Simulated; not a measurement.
# NdB5, PBE: a self-consistent calculation at fixed positions

Program: an electronic-structure code (development build), plane waves with its own PAW datasets. The cell is a crystal's, with a point defect. It was generated, and needn't be a real material.

## Input

Lengths are in Å, energies in eV and positions fractional. Keys for the starting density, mixing and convergence are left out.

```yaml
crystal:
  lattice:
    - [4.172741, -0.009109, -0.009825]
    - [-0.009109, 4.262837, 0.027385]
    - [-0.009825, 0.027385, 4.249257]
  atoms:
    - { symbol: Nd, position: [0.007676, 0.994914, 0.996716] }
    - { symbol: B, position: [0.495481, 0.199989, 0.503329] }
    - { symbol: B, position: [0.808678, 0.534463, 0.515141] }
    - { symbol: B, position: [0.500597, 0.793999, 0.488412] }
    - { symbol: B, position: [0.491308, 0.489851, 0.217332] }
    - { symbol: B, position: [0.509846, 0.525915, 0.809768] }
kpoints:
  mp_grid: { grid: [4, 4, 4], shift: [0.0, 0.5, 0.5] }
magnetization:
  spin_polarized: false
scf:
  occupations: { method: fermi_dirac }
  lower_state_search: "off"
hamiltonian:
  pseudopotentials: { kind: paw }
  xc: pbe
basis:
  ecutwfc: 420
```

## Result

- Free energy: -8108.9546 eV per cell, -1351.4924 eV per atom (its zero depends on the PAW datasets)
- Energy extrapolated to zero smearing: -8108.6762 eV per cell
- Valence electrons: 29
- k-points at the start of the run: 32
- Spin: not polarised

Electrons near each atom are the smooth valence density's integral over a sphere (radii in Å: Nd 1.40, B 1.15). The spheres may overlap, only waves up to 11 Å⁻¹ are summed, and the values aren't ionic charges.

| Atom | Electrons |
|---|---|
| Nd 1 | 11.39 |
| B 2 | 3.07 |
| B 3 | 2.98 |
| B 4 | 3.30 |
| B 5 | 3.23 |
| B 6 | 3.12 |

Long-wave Fourier components of the smooth valence density, as its integral over the cell times exp(-iG·r), in electrons:

| h k l | d, Å | Re | Im |
|---|---|---|---|
| 0 1 0 | 4.263 | 4.30 | 0.98 |
| 0 0 1 | 4.249 | 4.20 | 0.16 |
| 1 0 0 | 4.173 | 1.63 | 1.36 |
| 0 1 1 | 3.029 | 5.96 | 0.02 |
| 0 1 -1 | 2.990 | 6.31 | -0.13 |
| 1 -1 0 | 2.988 | 8.27 | -1.73 |
| 1 0 -1 | 2.984 | 8.24 | -1.88 |
| 1 1 0 | 2.975 | 7.54 | -1.40 |
| 1 0 1 | 2.970 | 7.62 | -1.15 |
| 1 -1 -1 | 2.458 | 5.99 | 0.44 |
| 1 1 1 | 2.444 | 6.80 | 0.58 |
| 1 1 -1 | 2.431 | 6.08 | 0.60 |
| 1 -1 1 | 2.430 | 6.01 | 0.43 |
| 0 2 0 | 2.131 | 4.31 | -0.17 |

This state isn't known to be the ground state.
